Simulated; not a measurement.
# Ba2VO3, PBE0: a self-consistent calculation at fixed positions

Program: an electronic-structure code (development build), plane waves with its own PAW datasets. The cell is a known structure type with other elements put in, at an estimated volume. It was generated, and needn't be a real material.

## Input

Lengths are in Å, energies in eV and positions fractional. Keys for the starting density, mixing and convergence are left out.

```yaml
crystal:
  lattice:
    - [0.0, 0.0, 3.868097]
    - [0.0, -4.113924, 0.0]
    - [6.722939, 2.056962, -1.934049]
  atoms:
    - { symbol: Ba, position: [0.3539, 0.3539, 0.7078] }
    - { symbol: Ba, position: [0.6461, 0.6461, 0.2922] }
    - { symbol: V, position: [0.0, 0.0, 0.0], spin: 2.0 }
    - { symbol: O, position: [0.0, 0.5, 0.0] }
    - { symbol: O, position: [0.1519, 0.1519, 0.3038] }
    - { symbol: O, position: [0.8481, 0.8481, 0.6962] }
kpoints:
  mp_grid: { grid: [5, 5, 3], shift: [0, 0, 0] }
magnetization:
  spin_polarized: true
scf:
  occupations: { method: fermi_dirac }
hamiltonian:
  pseudopotentials: { kind: paw }
  xc: pbe0
basis:
  ecutwfc: 420
```

## Result

- Free energy: -16527.1539 eV per cell, -2754.5257 eV per atom (its zero depends on the PAW datasets)
- Energy extrapolated to zero smearing: -16527.1539 eV per cell
- Valence electrons: 51
- k-points at the start of the run: 38
- Spin: collinear
- Total spin moment of the cell: about 3.0 μB

Electrons near each atom are the smooth valence density's integral over a sphere (radii in Å: Ba 1.40, V 1.40, O 0.95). The spheres may overlap, only waves up to 11 Å⁻¹ are summed, and the values aren't ionic charges. The spin moments are the program's own, from other spheres that don't overlap.

| Atom | Electrons | Spin moment, μB |
|---|---|---|
| Ba 1 | 7.41 | 0.02 |
| Ba 2 | 7.41 | 0.02 |
| V 3 | 12.32 | 1.88 |
| O 4 | 5.72 | 0.00 |
| O 5 | 5.66 | 0.00 |
| O 6 | 5.66 | 0.00 |

Long-wave Fourier components of the smooth valence density, as its integral over the cell times exp(-iG·r), in electrons:

| h k l | d, Å | Re | Im |
|---|---|---|---|
| 0 0 1 | 6.723 | 9.49 | 0.00 |
| 0 1 0 | 3.934 | 4.33 | 0.00 |
| 0 1 -1 | 3.934 | 4.33 | 0.00 |
| 1 0 -1 | 3.717 | 14.7 | 0.00 |
| 1 0 0 | 3.717 | 14.7 | 0.00 |
| 0 0 2 | 3.361 | -1.16 | 0.00 |
| 0 1 1 | 3.031 | 1.33 | 0.00 |
| 0 1 -2 | 3.031 | 1.33 | 0.00 |
| 1 0 1 | 2.928 | 10.0 | 0.00 |
| 1 0 -2 | 2.928 | 10.0 | 0.00 |
| 1 1 -1 | 2.818 | 18.5 | 0.00 |
| 1 -1 0 | 2.818 | 18.5 | 0.00 |
| 1 1 0 | 2.599 | -0.81 | 0.00 |
| 1 1 -2 | 2.599 | -0.81 | 0.00 |

This state isn't known to be the ground state. A hybrid can settle in a wrong state on a partly filled d or f shell, so these values are doubtful.
